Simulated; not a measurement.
# Ge2Pt6, PBE: a self-consistent calculation at fixed positions

Program: an electronic-structure code (development build), plane waves with its own PAW datasets. The cell is a known structure type with other elements put in, at an estimated volume. It was generated, and needn't be a real material.

## Input

Lengths are in Å, energies in eV and positions fractional. Keys for the starting density, mixing and convergence are left out.

```yaml
crystal:
  lattice:
    - [5.145972, 0.0, 0.0]
    - [0.0, 5.145972, 0.0]
    - [0.0, 0.0, 5.145972]
  atoms:
    - { symbol: Ge, position: [0.0, 0.0, 0.0] }
    - { symbol: Ge, position: [0.5, 0.5, 0.5] }
    - { symbol: Pt, position: [0.25, 0.0, 0.5] }
    - { symbol: Pt, position: [0.5, 0.75, 0.0] }
    - { symbol: Pt, position: [0.75, 0.0, 0.5] }
    - { symbol: Pt, position: [0.5, 0.25, 0.0] }
    - { symbol: Pt, position: [0.0, 0.5, 0.75] }
    - { symbol: Pt, position: [0.0, 0.5, 0.25] }
kpoints:
  mp_grid: { grid: [4, 4, 4], shift: [0.0, 0.0, 0.0] }
magnetization:
  spin_polarized: false
scf:
  occupations: { method: fermi_dirac }
  lower_state_search: "off"
hamiltonian:
  pseudopotentials: { kind: paw }
  xc: pbe
basis:
  ecutwfc: 420
```

## Result

- Free energy: -83726.6538 eV per cell, -10465.8317 eV per atom (its zero depends on the PAW datasets)
- Energy extrapolated to zero smearing: -83726.4830 eV per cell
- Valence electrons: 136
- k-points at the start of the run: 10
- Spin: not polarised

Electrons near each atom are the smooth valence density's integral over a sphere (radii in Å: Ge 1.40, Pt 1.40). The spheres may overlap, only waves up to 11 Å⁻¹ are summed, and the values aren't ionic charges.

| Atom | Electrons |
|---|---|
| Ge 1 | 12.71 |
| Ge 2 | 12.71 |
| Pt 3 | 16.91 |
| Pt 4 | 16.91 |
| Pt 5 | 16.91 |
| Pt 6 | 16.91 |
| Pt 7 | 16.91 |
| Pt 8 | 16.91 |

Long-wave Fourier components of the smooth valence density, as its integral over the cell times exp(-iG·r), in electrons:

| h k l | d, Å | Re | Im |
|---|---|---|---|
| 0 1 1 | 3.639 | -4.14 | 0.00 |
| 0 1 -1 | 3.639 | -4.14 | 0.00 |
| 1 0 1 | 3.639 | -4.14 | 0.00 |
| 1 0 -1 | 3.639 | -4.14 | 0.00 |
| 1 1 0 | 3.639 | -4.14 | 0.00 |
| 1 -1 0 | 3.639 | -4.14 | 0.00 |
| 0 0 2 | 2.573 | 35.9 | 0.00 |
| 0 2 0 | 2.573 | 35.9 | 0.00 |
| 2 0 0 | 2.573 | 35.9 | 0.00 |
| 0 1 2 | 2.301 | 31.9 | 0.00 |
| 0 1 -2 | 2.301 | 31.9 | 0.00 |
| 0 2 1 | 2.301 | -31.9 | 0.00 |
| 0 2 -1 | 2.301 | -31.9 | 0.00 |
| 1 0 2 | 2.301 | -31.9 | 0.00 |

This state isn't known to be the ground state.
